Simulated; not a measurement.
# BaTiN3, r2SCAN0: a self-consistent calculation at fixed positions

Program: an electronic-structure code (development build), plane waves with its own PAW datasets. The cell is a known structure type with other elements put in, at an estimated volume. It was generated, and needn't be a real material.

## Input

Lengths are in Å, energies in eV and positions fractional. Keys for the starting density, mixing and convergence are left out.

```yaml
crystal:
  lattice:
    - [4.1020846, 0.0, 0.0]
    - [0.0, 4.1020846, 0.0]
    - [0.0, 0.0, 4.1020846]
  atoms:
    - { symbol: Ba, position: [0.0, 0.0, 0.0] }
    - { symbol: Ti, position: [0.5, 0.5, 0.5], spin: 1.0 }
    - { symbol: "N", position: [0.5, 0.5, 0.0] }
    - { symbol: "N", position: [0.0, 0.5, 0.5] }
    - { symbol: "N", position: [0.5, 0.0, 0.5] }
kpoints:
  mp_grid: { grid: [5, 5, 5], shift: [0, 0, 0] }
magnetization:
  spin_polarized: true
scf:
  occupations: { method: fermi_dirac }
hamiltonian:
  pseudopotentials: { kind: paw }
  xc: r2scan0
basis:
  ecutwfc: 500
```

## Result

- Free energy: -9623.5980 eV per cell, -1924.7196 eV per atom (its zero depends on the PAW datasets)
- Energy extrapolated to zero smearing: -9623.5923 eV per cell
- Valence electrons: 37
- k-points at the start of the run: 10
- Spin: collinear
- Total spin moment of the cell: about -3.0 μB

Electrons near each atom are the smooth valence density's integral over a sphere (radii in Å: Ba 1.40, Ti 1.40, N 1.02). The spheres may overlap, only waves up to 11 Å⁻¹ are summed, and the values aren't ionic charges. The spin moments are the program's own, from other spheres that don't overlap.

| Atom | Electrons | Spin moment, μB |
|---|---|---|
| Ba 1 | 7.42 | -0.03 |
| Ti 2 | 11.68 | 0.38 |
| N 3 | 4.70 | -1.00 |
| N 4 | 4.70 | -1.00 |
| N 5 | 4.70 | -1.00 |

Long-wave Fourier components of the smooth valence density, as its integral over the cell times exp(-iG·r), in electrons:

| h k l | d, Å | Re | Im |
|---|---|---|---|
| 0 0 1 | 4.102 | -7.58 | 0.00 |
| 0 1 0 | 4.102 | -7.58 | 0.00 |
| 1 0 0 | 4.102 | -7.58 | 0.00 |
| 0 1 1 | 2.901 | 6.91 | 0.00 |
| 0 1 -1 | 2.901 | 6.91 | 0.00 |
| 1 0 1 | 2.901 | 6.91 | 0.00 |
| 1 0 -1 | 2.901 | 6.91 | 0.00 |
| 1 1 0 | 2.901 | 6.91 | 0.00 |
| 1 -1 0 | 2.901 | 6.91 | 0.00 |
| 1 1 1 | 2.368 | 4.11 | 0.00 |
| 1 1 -1 | 2.368 | 4.11 | 0.00 |
| 1 -1 1 | 2.368 | 4.11 | 0.00 |
| 1 -1 -1 | 2.368 | 4.11 | 0.00 |
| 0 0 2 | 2.051 | 12.3 | 0.00 |

This state isn't known to be the ground state. A hybrid can settle in a wrong state on a partly filled d or f shell, so these values are doubtful.
